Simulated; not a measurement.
# RuTe, PBE: a self-consistent calculation at fixed positions

Program: an electronic-structure code (development build), plane waves with its own PAW datasets. The cell is a known structure type with other elements put in, at an estimated volume. It was generated, and needn't be a real material.

## Input

Lengths are in Å, energies in eV and positions fractional. Keys for the starting density, mixing and convergence are left out.

```yaml
crystal:
  lattice:
    - [0.0, 2.86734, 2.86734]
    - [2.86734, 0.0, 2.86734]
    - [2.86734, 2.86734, 0.0]
  atoms:
    - { symbol: Ru, position: [0.0, 0.0, 0.0] }
    - { symbol: Te, position: [0.5, 0.5, 0.5] }
kpoints:
  mp_grid: { grid: [5, 5, 5], shift: [0.0, 0.0, 0.0] }
magnetization:
  spin_polarized: false
scf:
  occupations: { method: cold, width: 0.0612 }
  lower_state_search: "off"
hamiltonian:
  pseudopotentials: { kind: paw }
  xc: pbe
basis:
  ecutwfc: 420
```

## Result

- Free energy: -12857.2767 eV per cell, -6428.6384 eV per atom (its zero depends on the PAW datasets)
- Energy extrapolated to zero smearing: -12857.2773 eV per cell
- Valence electrons: 32
- k-points at the start of the run: 10
- Spin: not polarised

Electrons near each atom are the smooth valence density's integral over a sphere (radii in Å: Ru 1.40, Te 1.40). The spheres may overlap, only waves up to 11 Å⁻¹ are summed, and the values aren't ionic charges.

| Atom | Electrons |
|---|---|
| Ru 1 | 14.88 |
| Te 2 | 14.04 |

Long-wave Fourier components of the smooth valence density, as its integral over the cell times exp(-iG·r), in electrons:

| h k l | d, Å | Re | Im |
|---|---|---|---|
| 0 1 0 | 3.311 | 0.39 | 0.00 |
| 1 0 0 | 3.311 | 0.39 | 0.00 |
| 1 1 1 | 3.311 | 0.39 | 0.00 |
| 0 0 1 | 3.311 | 0.39 | 0.00 |
| 0 1 1 | 2.867 | 18.2 | 0.00 |
| 1 0 1 | 2.867 | 18.2 | 0.00 |
| 1 1 0 | 2.867 | 18.2 | 0.00 |
| 0 1 -1 | 2.027 | 12.1 | 0.00 |
| 1 0 -1 | 2.027 | 12.1 | 0.00 |
| 1 1 2 | 2.027 | 12.1 | 0.00 |
| 1 2 1 | 2.027 | 12.1 | 0.00 |
| 1 -1 0 | 2.027 | 12.1 | 0.00 |
| 2 1 1 | 2.027 | 12.1 | 0.00 |
| 0 1 2 | 1.729 | -0.46 | 0.00 |

This state isn't known to be the ground state.
